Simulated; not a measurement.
# Br8Pd2Fe4, RPBE: a self-consistent calculation at fixed positions

Program: an electronic-structure code (development build), plane waves with its own PAW datasets. The cell is a known structure type with other elements put in, at an estimated volume. It was generated, and needn't be a real material.

## Input

Lengths are in Å, energies in eV and positions fractional. Keys for the starting density, mixing and convergence are left out.

```yaml
crystal:
  lattice:
    - [5.140498, 4.102513, 0.0]
    - [5.140498, -4.102513, 0.0]
    - [0.0, 0.0, -8.232543]
  atoms:
    - { symbol: Br, position: [0.7716, 0.7716, 0.0] }
    - { symbol: Br, position: [0.7284, 0.7284, 0.5] }
    - { symbol: Br, position: [0.2284, 0.2284, 0.0] }
    - { symbol: Br, position: [0.2716, 0.2716, 0.5] }
    - { symbol: Pd, position: [0.0, 0.0, 0.0] }
    - { symbol: Pd, position: [0.5, 0.5, 0.5] }
    - { symbol: Fe, position: [0.9777, 0.5223, 0.75] }
    - { symbol: Fe, position: [0.5223, 0.9777, 0.25] }
    - { symbol: Fe, position: [0.0223, 0.4777, 0.25] }
    - { symbol: Fe, position: [0.4777, 0.0223, 0.75] }
    - { symbol: Br, position: [0.815, 0.185, 0.794] }
    - { symbol: Br, position: [0.685, 0.315, 0.294] }
    - { symbol: Br, position: [0.185, 0.815, 0.206] }
    - { symbol: Br, position: [0.315, 0.685, 0.706] }
kpoints:
  mp_grid: { grid: [3, 3, 3], shift: [0.5, 0.5, 0.0] }
magnetization:
  spin_polarized: false
scf:
  occupations: { method: fermi_dirac }
  lower_state_search: "off"
hamiltonian:
  pseudopotentials: { kind: paw }
  xc: rpbe
basis:
  ecutwfc: 420
```

## Result

- Free energy: -54208.7120 eV per cell, -3872.0509 eV per atom (its zero depends on the PAW datasets)
- Energy extrapolated to zero smearing: -54208.0990 eV per cell
- Valence electrons: 156
- k-points at the start of the run: 8
- Spin: not polarised

Electrons near each atom are the smooth valence density's integral over a sphere (radii in Å: Br 1.40, Pd 1.40, Fe 1.40). The spheres may overlap, only waves up to 11 Å⁻¹ are summed, and the values aren't ionic charges.

| Atom | Electrons |
|---|---|
| Br 1 | 6.16 |
| Br 2 | 6.16 |
| Br 3 | 6.16 |
| Br 4 | 6.16 |
| Pd 5 | 17.76 |
| Pd 6 | 17.76 |
| Fe 7 | 15.01 |
| Fe 8 | 15.01 |
| Fe 9 | 15.01 |
| Fe 10 | 15.01 |
| Br 11 | 6.26 |
| Br 12 | 6.26 |
| Br 13 | 6.26 |
| Br 14 | 6.26 |

Long-wave Fourier components of the smooth valence density, as its integral over the cell times exp(-iG·r), in electrons:

| h k l | d, Å | Re | Im |
|---|---|---|---|
| 1 1 0 | 5.141 | -24.4 | 0.00 |
| 0 1 1 | 5.059 | 35.3 | 0.00 |
| 0 1 -1 | 5.059 | 35.3 | 0.00 |
| 1 0 1 | 5.059 | 35.3 | 0.00 |
| 1 0 -1 | 5.059 | 35.3 | 0.00 |
| 0 0 2 | 4.116 | -21.9 | 0.00 |
| 1 -1 0 | 4.103 | -17.0 | 0.00 |
| 1 -1 1 | 3.672 | 3.20 | 0.00 |
| 1 -1 -1 | 3.672 | -3.20 | 0.00 |
| 0 1 2 | 3.464 | 6.83 | 0.00 |
| 0 1 -2 | 3.464 | -6.83 | 0.00 |
| 1 0 2 | 3.464 | -6.83 | 0.00 |
| 1 0 -2 | 3.464 | 6.83 | 0.00 |
| 1 1 2 | 3.213 | 48.9 | 0.00 |

This state isn't known to be the ground state.
